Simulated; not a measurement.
# Yb2Mn4Sb3, PBEsol: a self-consistent calculation at fixed positions

Program: an electronic-structure code (development build), plane waves with its own PAW datasets. The cell is a crystal's, with a point defect. It was generated, and needn't be a real material.

## Input

Lengths are in Å, energies in eV and positions fractional. Keys for the starting density, mixing and convergence are left out.

```yaml
crystal:
  lattice:
    - [6.710652, 3.982638, 0.02163]
    - [-2.188424, 3.898702, 0.007615]
    - [4.461066, 0.063088, 7.407606]
  atoms:
    - { symbol: Yb, position: [0.037875, 0.992342, 0.005146] }
    - { symbol: Yb, position: [0.515105, 0.543668, 0.021033] }
    - { symbol: Mn, position: [0.365074, 0.333157, 0.63877] }
    - { symbol: Mn, position: [0.878809, 0.710351, 0.626171] }
    - { symbol: Mn, position: [0.116879, 0.234415, 0.405911] }
    - { symbol: Mn, position: [0.640032, 0.702907, 0.375616] }
    - { symbol: Sb, position: [0.0697, 0.596649, 0.270895] }
    - { symbol: Sb, position: [0.480158, 0.81961, 0.705811] }
    - { symbol: Sb, position: [0.968061, 0.39452, 0.76349] }
kpoints:
  mp_grid: { grid: [3, 4, 3], shift: [0.5, 0.5, 0.5] }
magnetization:
  spin_polarized: false
scf:
  occupations: { method: fermi_dirac }
  lower_state_search: "off"
hamiltonian:
  pseudopotentials: { kind: paw }
  xc: pbesol
basis:
  ecutwfc: 420
```

## Result

- Free energy: -62042.8467 eV per cell, -6893.6496 eV per atom (its zero depends on the PAW datasets)
- Energy extrapolated to zero smearing: -62042.3421 eV per cell
- Valence electrons: 153
- k-points at the start of the run: 18
- Spin: not polarised

Electrons near each atom are the smooth valence density's integral over a sphere (radii in Å: Yb 1.40, Mn 1.40, Sb 1.40). The spheres may overlap, only waves up to 11 Å⁻¹ are summed, and the values aren't ionic charges.

| Atom | Electrons |
|---|---|
| Yb 1 | 21.93 |
| Yb 2 | 21.90 |
| Mn 3 | 14.22 |
| Mn 4 | 14.42 |
| Mn 5 | 14.39 |
| Mn 6 | 14.01 |
| Sb 7 | 13.32 |
| Sb 8 | 13.34 |
| Sb 9 | 13.32 |

Long-wave Fourier components of the smooth valence density, as its integral over the cell times exp(-iG·r), in electrons:

| h k l | d, Å | Re | Im |
|---|---|---|---|
| 0 0 1 | 7.401 | -0.79 | 12.5 |
| 1 0 1 | 6.917 | -3.63 | -10.5 |
| 1 0 0 | 6.886 | 13.8 | -7.21 |
| 0 1 0 | 4.283 | -24.4 | 16.6 |
| 0 1 -1 | 4.275 | 2.44 | 0.56 |
| 1 0 2 | 4.180 | -8.39 | 13.0 |
| 1 0 -1 | 4.160 | 1.81 | 5.78 |
| 1 1 0 | 3.919 | -7.37 | -21.2 |
| 2 0 1 | 3.901 | -15.0 | 1.00 |
| 1 -1 1 | 3.838 | 13.6 | -11.9 |
| 0 0 2 | 3.700 | 9.16 | -7.58 |
| 1 1 1 | 3.472 | 53.8 | -14.4 |
| 2 0 2 | 3.458 | 54.5 | -23.9 |
| 1 1 -1 | 3.455 | 53.4 | 2.82 |

This state isn't known to be the ground state.
